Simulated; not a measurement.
# SrSbO3, r2SCAN: a self-consistent calculation at fixed positions

Program: an electronic-structure code (development build), plane waves with its own PAW datasets. The cell is a known structure type with other elements put in, at an estimated volume. It was generated, and needn't be a real material.

## Input

Lengths are in Å, energies in eV and positions fractional. Keys for the starting density, mixing and convergence are left out.

```yaml
crystal:
  lattice:
    - [4.035166, 0.0, 0.0]
    - [0.0, 4.035166, 0.0]
    - [0.0, 0.0, 4.035166]
  atoms:
    - { symbol: Sr, position: [0.0, 0.0, 0.0] }
    - { symbol: Sb, position: [0.5, 0.5, 0.5] }
    - { symbol: O, position: [0.0, 0.5, 0.5] }
    - { symbol: O, position: [0.5, 0.0, 0.5] }
    - { symbol: O, position: [0.5, 0.5, 0.0] }
kpoints:
  mp_grid: { grid: [5, 5, 5], shift: [0.5, 0.5, 0.5] }
magnetization:
  spin_polarized: false
scf:
  occupations: { method: fermi_dirac, width: 0.0145 }
  lower_state_search: "off"
hamiltonian:
  pseudopotentials: { kind: paw }
  xc: r2scan
basis:
  ecutwfc: 500
```

## Result

- Free energy: -11762.2943 eV per cell, -2352.4589 eV per atom (its zero depends on the PAW datasets)
- Energy extrapolated to zero smearing: -11762.2933 eV per cell
- Valence electrons: 43
- k-points at the start of the run: 10
- Spin: not polarised

Electrons near each atom are the smooth valence density's integral over a sphere (radii in Å: Sr 1.40, Sb 1.40, O 0.95). The spheres may overlap, only waves up to 11 Å⁻¹ are summed, and the values aren't ionic charges.

| Atom | Electrons |
|---|---|
| Sr 1 | 7.98 |
| Sb 2 | 13.88 |
| O 3 | 5.82 |
| O 4 | 5.82 |
| O 5 | 5.82 |

Long-wave Fourier components of the smooth valence density, as its integral over the cell times exp(-iG·r), in electrons:

| h k l | d, Å | Re | Im |
|---|---|---|---|
| 0 0 1 | 4.035 | -9.76 | 0.00 |
| 0 1 0 | 4.035 | -9.76 | 0.00 |
| 1 0 0 | 4.035 | -9.76 | 0.00 |
| 0 1 1 | 2.853 | 8.35 | 0.00 |
| 0 1 -1 | 2.853 | 8.35 | 0.00 |
| 1 0 1 | 2.853 | 8.35 | 0.00 |
| 1 0 -1 | 2.853 | 8.35 | 0.00 |
| 1 1 0 | 2.853 | 8.35 | 0.00 |
| 1 -1 0 | 2.853 | 8.35 | 0.00 |
| 1 1 1 | 2.330 | 7.25 | 0.00 |
| 1 1 -1 | 2.330 | 7.25 | 0.00 |
| 1 -1 1 | 2.330 | 7.25 | 0.00 |
| 1 -1 -1 | 2.330 | 7.25 | 0.00 |
| 0 0 2 | 2.018 | 17.7 | 0.00 |

This state isn't known to be the ground state.
